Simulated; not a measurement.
# F6PdCs2, PBE: a self-consistent calculation at fixed positions

Program: an electronic-structure code (development build), plane waves with its own PAW datasets. The cell is strained, with displaced atoms. It was generated, and needn't be a real material.

## Input

Lengths are in Å, energies in eV and positions fractional. Keys for the starting density, mixing and convergence are left out.

```yaml
crystal:
  lattice:
    - [0.020388, 4.502144, 4.640727]
    - [4.490226, -0.018433, 4.679548]
    - [4.378313, 4.429052, 0.09348]
  atoms:
    - { symbol: F, position: [0.769028, 0.216532, 0.245787] }
    - { symbol: F, position: [0.2286, 0.739324, 0.217756] }
    - { symbol: F, position: [0.205345, 0.816092, 0.749885] }
    - { symbol: F, position: [0.788164, 0.229939, 0.773582] }
    - { symbol: F, position: [0.204074, 0.218569, 0.798997] }
    - { symbol: F, position: [0.805981, 0.832329, 0.192861] }
    - { symbol: Pd, position: [0.983854, 0.006372, 0.002574] }
    - { symbol: Cs, position: [0.198982, 0.256086, 0.263341] }
    - { symbol: Cs, position: [0.738262, 0.73509, 0.771627] }
kpoints:
  mp_grid: { grid: [4, 4, 4], shift: [0.5, 0.5, 0.5] }
magnetization:
  spin_polarized: false
scf:
  occupations: { method: fermi_dirac }
  lower_state_search: "off"
hamiltonian:
  pseudopotentials: { kind: paw }
  xc: pbe
basis:
  ecutwfc: 420
```

## Result

- Free energy: -23165.2823 eV per cell, -2573.9203 eV per atom (its zero depends on the PAW datasets)
- Energy extrapolated to zero smearing: -23165.2817 eV per cell
- Valence electrons: 78
- k-points at the start of the run: 32
- Spin: not polarised

Electrons near each atom are the smooth valence density's integral over a sphere (radii in Å: F 0.96, Pd 1.40, Cs 1.40). The spheres may overlap, only waves up to 11 Å⁻¹ are summed, and the values aren't ionic charges.

| Atom | Electrons |
|---|---|
| F 1 | 6.64 |
| F 2 | 6.62 |
| F 3 | 6.65 |
| F 4 | 6.68 |
| F 5 | 6.68 |
| F 6 | 6.96 |
| Pd 7 | 18.65 |
| Cs 8 | 6.70 |
| Cs 9 | 6.70 |

Long-wave Fourier components of the smooth valence density, as its integral over the cell times exp(-iG·r), in electrons:

| h k l | d, Å | Re | Im |
|---|---|---|---|
| 0 1 0 | 5.264 | 23.1 | -1.82 |
| 1 1 1 | 5.232 | 24.2 | -0.04 |
| 1 0 0 | 5.204 | 25.4 | 1.59 |
| 0 0 1 | 5.091 | 21.8 | -0.04 |
| 1 1 0 | 4.612 | 19.3 | 0.61 |
| 1 0 1 | 4.474 | 16.9 | 1.69 |
| 0 1 1 | 4.422 | 16.7 | 0.99 |
| 1 2 1 | 3.240 | 11.0 | 6.75 |
| 2 1 1 | 3.231 | 10.9 | 6.18 |
| 0 1 -1 | 3.191 | 9.59 | 0.21 |
| 1 -1 0 | 3.178 | 8.82 | 4.08 |
| 1 0 -1 | 3.146 | 9.22 | 2.22 |
| 1 1 2 | 3.113 | 8.35 | -2.20 |
| 2 2 1 | 2.789 | 10.2 | 5.00 |

This state isn't known to be the ground state.
